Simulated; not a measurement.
# BaZrO3, PBE: a self-consistent calculation at fixed positions

Program: an electronic-structure code (development build), plane waves with its own PAW datasets. The cell is a known structure type with other elements put in, at an estimated volume. It was generated, and needn't be a real material.

## Input

Lengths are in Å, energies in eV and positions fractional. Keys for the starting density, mixing and convergence are left out.

```yaml
crystal:
  lattice:
    - [4.08205, 0.0, 0.0]
    - [0.0, 4.08205, 0.0]
    - [0.0, 0.0, 4.08205]
  atoms:
    - { symbol: Ba, position: [0.5, 0.5, 0.5] }
    - { symbol: Zr, position: [0.0, 0.0, 0.0] }
    - { symbol: O, position: [0.0, 0.0, 0.5] }
    - { symbol: O, position: [0.5, 0.0, 0.0] }
    - { symbol: O, position: [0.0, 0.5, 0.0] }
kpoints:
  mp_grid: { grid: [5, 5, 5], shift: [0.5, 0.5, 0.5] }
magnetization:
  spin_polarized: false
scf:
  occupations: { method: fermi_dirac }
  lower_state_search: "off"
hamiltonian:
  pseudopotentials: { kind: paw }
  xc: pbe
basis:
  ecutwfc: 420
```

## Result

- Free energy: -11844.2750 eV per cell, -2368.8550 eV per atom (its zero depends on the PAW datasets)
- Energy extrapolated to zero smearing: -11844.2750 eV per cell
- Valence electrons: 40
- k-points at the start of the run: 10
- Spin: not polarised

Electrons near each atom are the smooth valence density's integral over a sphere (radii in Å: Ba 1.40, Zr 1.40, O 0.95). The spheres may overlap, only waves up to 11 Å⁻¹ are summed, and the values aren't ionic charges.

| Atom | Electrons |
|---|---|
| Ba 1 | 7.43 |
| Zr 2 | 10.81 |
| O 3 | 5.79 |
| O 4 | 5.79 |
| O 5 | 5.79 |

Long-wave Fourier components of the smooth valence density, as its integral over the cell times exp(-iG·r), in electrons:

| h k l | d, Å | Re | Im |
|---|---|---|---|
| 0 0 1 | 4.082 | 7.68 | 0.00 |
| 0 1 0 | 4.082 | 7.68 | 0.00 |
| 1 0 0 | 4.082 | 7.68 | 0.00 |
| 0 1 1 | 2.886 | 4.39 | 0.00 |
| 0 1 -1 | 2.886 | 4.39 | 0.00 |
| 1 0 1 | 2.886 | 4.39 | 0.00 |
| 1 0 -1 | 2.886 | 4.39 | 0.00 |
| 1 1 0 | 2.886 | 4.39 | 0.00 |
| 1 -1 0 | 2.886 | 4.39 | 0.00 |
| 1 1 1 | 2.357 | -8.84 | 0.00 |
| 1 1 -1 | 2.357 | -8.84 | 0.00 |
| 1 -1 1 | 2.357 | -8.84 | 0.00 |
| 1 -1 -1 | 2.357 | -8.84 | 0.00 |
| 0 0 2 | 2.041 | 13.9 | 0.00 |

This state isn't known to be the ground state.
